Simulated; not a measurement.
# InLi2AuSc4Te4, a composed functional: a self-consistent calculation at fixed positions

Program: an electronic-structure code (development build), plane waves with its own PAW datasets. The cell is a stack of two films. It was generated, and needn't be a real material.

## Input

Lengths are in Å, energies in eV and positions fractional. Keys for the starting density, mixing and convergence are left out.

```yaml
crystal:
  lattice:
    - [4.324306, -0.04476, -0.060388]
    - [0.067963, -6.56434, 0.011992]
    - [-0.136644, -0.017871, 9.771349]
  atoms:
    - { symbol: In, position: [0.21222, 0.72529, 0.113412] }
    - { symbol: Li, position: [0.716679, 0.974741, 0.111259] }
    - { symbol: Au, position: [0.738505, 0.466282, 0.122894] }
    - { symbol: Li, position: [0.222807, 0.234495, 0.117865] }
    - { symbol: Sc, position: [0.918931, 0.525275, 0.55785] }
    - { symbol: Sc, position: [0.433618, 0.519822, 0.901347] }
    - { symbol: Sc, position: [0.925692, 0.018634, 0.555475] }
    - { symbol: Sc, position: [0.427632, 0.003784, 0.899962] }
    - { symbol: Te, position: [0.435682, 0.765697, 0.435994] }
    - { symbol: Te, position: [0.926168, 0.760246, 0.784578] }
    - { symbol: Te, position: [0.943204, 0.262103, 0.312764] }
    - { symbol: Te, position: [0.452559, 0.266783, 0.673096] }
kpoints:
  mp_grid: { grid: [4, 3, 2], shift: [0.0, 0.5, 0.0] }
magnetization:
  spin_polarized: false
scf:
  occupations: { method: fermi_dirac }
  lower_state_search: "off"
hamiltonian:
  pseudopotentials: { kind: paw }
  xc: { exchange: { rpbe: 0.45, slater: 0.55 }, correlation: pbe }
basis:
  ecutwfc: 420
```

## Result

- Free energy: -54720.9376 eV per cell, -4560.0781 eV per atom (its zero depends on the PAW datasets)
- Energy extrapolated to zero smearing: -54720.8246 eV per cell
- Valence electrons: 146
- k-points at the start of the run: 14
- Spin: not polarised

Electrons near each atom are the smooth valence density's integral over a sphere (radii in Å: In 1.40, Li 1.40, Au 1.40, Sc 1.40, Te 1.40). The spheres may overlap, only waves up to 11 Å⁻¹ are summed, and the values aren't ionic charges.

| Atom | Electrons |
|---|---|
| In 1 | 11.61 |
| Li 2 | 2.80 |
| Au 3 | 18.10 |
| Li 4 | 3.18 |
| Sc 5 | 9.61 |
| Sc 6 | 9.76 |
| Sc 7 | 9.58 |
| Sc 8 | 9.59 |
| Te 9 | 14.16 |
| Te 10 | 14.33 |
| Te 11 | 14.37 |
| Te 12 | 14.29 |

Long-wave Fourier components of the smooth valence density, as its integral over the cell times exp(-iG·r), in electrons:

| h k l | d, Å | Re | Im |
|---|---|---|---|
| 0 0 1 | 9.768 | 0.44 | 3.03 |
| 0 1 0 | 6.563 | -15.8 | 6.79 |
| 0 1 1 | 5.458 | -16.6 | 16.8 |
| 0 1 -1 | 5.438 | -4.80 | -4.08 |
| 0 0 2 | 4.884 | 2.14 | -12.3 |
| 1 0 0 | 4.322 | 0.13 | 7.39 |
| 1 0 -1 | 3.994 | -15.4 | 6.21 |
| 0 1 2 | 3.926 | -9.20 | 28.4 |
| 1 0 1 | 3.912 | -5.22 | -12.9 |
| 0 1 -2 | 3.911 | 11.6 | -0.99 |
| 1 1 0 | 3.645 | 9.59 | -9.50 |
| 1 -1 0 | 3.576 | -8.41 | -11.8 |
| 1 1 -1 | 3.439 | 39.9 | 19.4 |
| 1 1 1 | 3.391 | -33.7 | -11.3 |

This state isn't known to be the ground state.
